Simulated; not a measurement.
# Ca4Au4Pb2N, a composed functional: a self-consistent calculation at fixed positions

Program: an electronic-structure code (development build), plane waves with its own PAW datasets. The cell is a crystal's, with a point defect. It was generated, and needn't be a real material.

## Input

Lengths are in Å, energies in eV and positions fractional. Keys for the starting density, mixing and convergence are left out.

```yaml
crystal:
  lattice:
    - [8.299308, 0.013138, 0.001054]
    - [0.013138, 8.287927, 0.009452]
    - [0.000502, 0.004498, 3.926688]
  atoms:
    - { symbol: Ca, position: [0.182779, 0.639066, 0.479711] }
    - { symbol: Ca, position: [0.319095, 0.195945, 0.432846] }
    - { symbol: Ca, position: [0.804031, 0.296363, 0.485181] }
    - { symbol: Ca, position: [0.666551, 0.818508, 0.478214] }
    - { symbol: Au, position: [0.609343, 0.111618, 0.967698] }
    - { symbol: Au, position: [0.884338, 0.625585, 0.001299] }
    - { symbol: Au, position: [0.382207, 0.896655, 0.980711] }
    - { symbol: Au, position: [0.143544, 0.387443, 0.000847] }
    - { symbol: Pb, position: [0.018624, 0.994869, 0.045884] }
    - { symbol: Pb, position: [0.501051, 0.503022, 0.013919] }
    - { symbol: "N", position: [0.997397, 0.876446, 0.423561] }
kpoints:
  mp_grid: { grid: [2, 2, 5], shift: [0.5, 0.0, 0.5] }
magnetization:
  spin_polarized: false
scf:
  occupations: { method: fermi_dirac }
  lower_state_search: "off"
hamiltonian:
  pseudopotentials: { kind: paw }
  xc:
    exchange: { pbe: { weight: 1.0, kappa: 0.711, mu: 0.2384 } }
    correlation: lyp
basis:
  ecutwfc: 420
```

## Result

- Free energy: -84154.9070 eV per cell, -7650.4461 eV per atom (its zero depends on the PAW datasets)
- Energy extrapolated to zero smearing: -84154.8418 eV per cell
- Valence electrons: 149
- k-points at the start of the run: 10
- Spin: not polarised

Electrons near each atom are the smooth valence density's integral over a sphere (radii in Å: Ca 1.40, Au 1.40, Pb 1.40, N 1.02). The spheres may overlap, only waves up to 11 Å⁻¹ are summed, and the values aren't ionic charges.

| Atom | Electrons |
|---|---|
| Ca 1 | 8.50 |
| Ca 2 | 8.49 |
| Ca 3 | 8.39 |
| Ca 4 | 8.42 |
| Au 5 | 17.92 |
| Au 6 | 17.80 |
| Au 7 | 17.89 |
| Au 8 | 17.90 |
| Pb 9 | 12.54 |
| Pb 10 | 12.04 |
| N 11 | 4.94 |

Long-wave Fourier components of the smooth valence density, as its integral over the cell times exp(-iG·r), in electrons:

| h k l | d, Å | Re | Im |
|---|---|---|---|
| 1 0 0 | 8.299 | 0.50 | -4.28 |
| 0 1 0 | 8.288 | 3.46 | 2.36 |
| 1 1 0 | 5.874 | -18.7 | 8.87 |
| 1 -1 0 | 5.855 | -12.5 | -2.93 |
| 2 0 0 | 4.150 | 7.90 | -3.35 |
| 0 2 0 | 4.144 | 11.1 | 1.75 |
| 0 0 1 | 3.927 | 45.0 | -6.12 |
| 2 1 0 | 3.715 | -9.61 | 8.61 |
| 1 2 0 | 3.712 | 18.8 | -5.41 |
| 2 -1 0 | 3.706 | 26.3 | -7.54 |
| 1 -2 0 | 3.703 | -21.4 | -8.42 |
| 0 1 1 | 3.552 | 0.04 | -0.80 |
| 1 0 1 | 3.550 | -7.37 | -9.39 |
| 1 0 -1 | 3.549 | -1.99 | 2.24 |

This state isn't known to be the ground state.
